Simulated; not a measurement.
# FeSc3C4, PBE: a self-consistent calculation at fixed positions

Program: an electronic-structure code (development build), plane waves with its own PAW datasets. The cell is a slab in vacuum. It was generated, and needn't be a real material.

## Input

Lengths are in Å, energies in eV and positions fractional. Keys for the starting density, mixing and convergence are left out.

```yaml
crystal:
  lattice:
    - [6.584821, 0.0, 0.0]
    - [-0.907574, 3.251368, 0.0]
    - [0.0, 0.0, 12.913668]
  atoms:
    - { symbol: Fe, position: [0.234054, 0.594174, 0.290551] }
    - { symbol: Sc, position: [0.111535, 0.050049, 0.127221] }
    - { symbol: Sc, position: [0.658434, 0.791758, 0.033621] }
    - { symbol: Sc, position: [0.583306, 0.310784, 0.234169] }
    - { symbol: C, position: [0.268774, 0.648429, 0.039932] }
    - { symbol: C, position: [0.352057, 0.669867, 0.138725] }
    - { symbol: C, position: [0.929686, 0.437161, 0.225322] }
    - { symbol: C, position: [0.833817, 0.39337, 0.120201] }
kpoints:
  mp_grid: { grid: [3, 6, 1], shift: [0.5, 0.5, 0.0] }
magnetization:
  spin_polarized: false
scf:
  occupations: { method: fermi_dirac }
  lower_state_search: "off"
hamiltonian:
  pseudopotentials: { kind: paw }
  xc: pbe
basis:
  ecutwfc: 420
```

## Result

- Free energy: -11887.1236 eV per cell, -1485.8904 eV per atom (its zero depends on the PAW datasets)
- Energy extrapolated to zero smearing: -11886.9908 eV per cell
- Valence electrons: 65
- k-points at the start of the run: 9
- Spin: not polarised

Electrons near each atom are the smooth valence density's integral over a sphere (radii in Å: Fe 1.40, Sc 1.40, C 1.06). The spheres may overlap, only waves up to 11 Å⁻¹ are summed, and the values aren't ionic charges.

| Atom | Electrons |
|---|---|
| Fe 1 | 15.51 |
| Sc 2 | 9.94 |
| Sc 3 | 9.65 |
| Sc 4 | 9.72 |
| C 5 | 4.02 |
| C 6 | 4.19 |
| C 7 | 3.90 |
| C 8 | 4.04 |

Long-wave Fourier components of the smooth valence density, as its integral over the cell times exp(-iG·r), in electrons:

| h k l | d, Å | Re | Im |
|---|---|---|---|
| 0 0 1 | 12.914 | 24.5 | -46.0 |
| 0 0 2 | 6.457 | -14.5 | -18.2 |
| 1 0 0 | 6.342 | -2.05 | -10.1 |
| 1 0 1 | 5.693 | -12.3 | 4.40 |
| 1 0 -1 | 5.693 | 10.2 | 4.59 |
| 1 0 2 | 4.525 | 3.24 | 8.04 |
| 1 0 -2 | 4.525 | -5.40 | 13.5 |
| 0 0 3 | 4.305 | 3.59 | 3.83 |
| 1 0 3 | 3.562 | -0.90 | -7.73 |
| 1 0 -3 | 3.562 | -9.49 | 0.63 |
| 1 -1 0 | 3.272 | -5.78 | 8.00 |
| 0 1 0 | 3.251 | -11.4 | 6.51 |
| 0 0 4 | 3.228 | 8.95 | -12.5 |
| 1 -1 1 | 3.172 | 8.54 | 10.7 |

This state isn't known to be the ground state.
